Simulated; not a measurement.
# Sn2Lu2Au2, r2SCAN: a self-consistent calculation at fixed positions

Program: an electronic-structure code (development build), plane waves with its own PAW datasets. The cell is strained, with displaced atoms. It was generated, and needn't be a real material.

## Input

Lengths are in Å, energies in eV and positions fractional. Keys for the starting density, mixing and convergence are left out.

```yaml
crystal:
  lattice:
    - [-3.220922, -0.084795, 3.264517]
    - [3.417203, -0.052838, 3.460798]
    - [0.031957, 6.241261, -0.137633]
  atoms:
    - { symbol: Sn, position: [0.991483, 0.996203, 0.997507] }
    - { symbol: Sn, position: [0.483652, 0.477956, 0.496116] }
    - { symbol: Lu, position: [0.012062, 0.043907, 0.499518] }
    - { symbol: Lu, position: [0.497822, 0.509186, 0.999844] }
    - { symbol: Au, position: [0.019085, 0.487146, 0.250421] }
    - { symbol: Au, position: [0.469638, 0.97103, 0.749973] }
kpoints:
  mp_grid: { grid: [4, 4, 3], shift: [0.0, 0.0, 0.5] }
magnetization:
  spin_polarized: false
scf:
  occupations: { method: gaussian, width: 0.075 }
  lower_state_search: "off"
hamiltonian:
  pseudopotentials: { kind: paw }
  xc: r2scan
basis:
  ecutwfc: 500
```

## Result

- Free energy: -67895.9908 eV per cell, -11315.9985 eV per atom (its zero depends on the PAW datasets)
- Energy extrapolated to zero smearing: -67895.9907 eV per cell
- Valence electrons: 116
- k-points at the start of the run: 26
- Spin: not polarised

Electrons near each atom are the smooth valence density's integral over a sphere (radii in Å: Sn 1.40, Lu 1.40, Au 1.40). The spheres may overlap, only waves up to 11 Å⁻¹ are summed, and the values aren't ionic charges.

| Atom | Electrons |
|---|---|
| Sn 1 | 12.39 |
| Sn 2 | 12.44 |
| Lu 3 | 22.99 |
| Lu 4 | 22.93 |
| Au 5 | 18.19 |
| Au 6 | 18.16 |

Long-wave Fourier components of the smooth valence density, as the integral over the cell of the density times exp(-iG·r), in electrons:

| h k l | d, Å | Re | Im |
|---|---|---|---|
| 0 0 1 | 6.237 | -0.05 | -0.15 |
| 0 1 0 | 4.862 | -0.87 | -4.23 |
| 1 0 0 | 4.583 | 0.16 | -7.13 |
| 0 1 -1 | 3.877 | -14.7 | -20.2 |
| 0 1 1 | 3.793 | -22.2 | 35.9 |
| 1 0 -1 | 3.761 | -20.1 | 29.8 |
| 1 0 1 | 3.629 | -18.0 | -23.8 |
| 1 1 0 | 3.356 | 28.2 | -8.47 |
| 1 -1 0 | 3.315 | 28.4 | 7.25 |
| 0 0 2 | 3.118 | 27.7 | 0.83 |
| 1 1 -1 | 3.010 | -3.48 | 3.17 |
| 1 -1 -1 | 2.941 | -2.10 | -1.28 |
| 1 -1 1 | 2.913 | 2.73 | -1.93 |
| 1 1 1 | 2.904 | 5.87 | 4.49 |

This state isn't known to be the ground state.
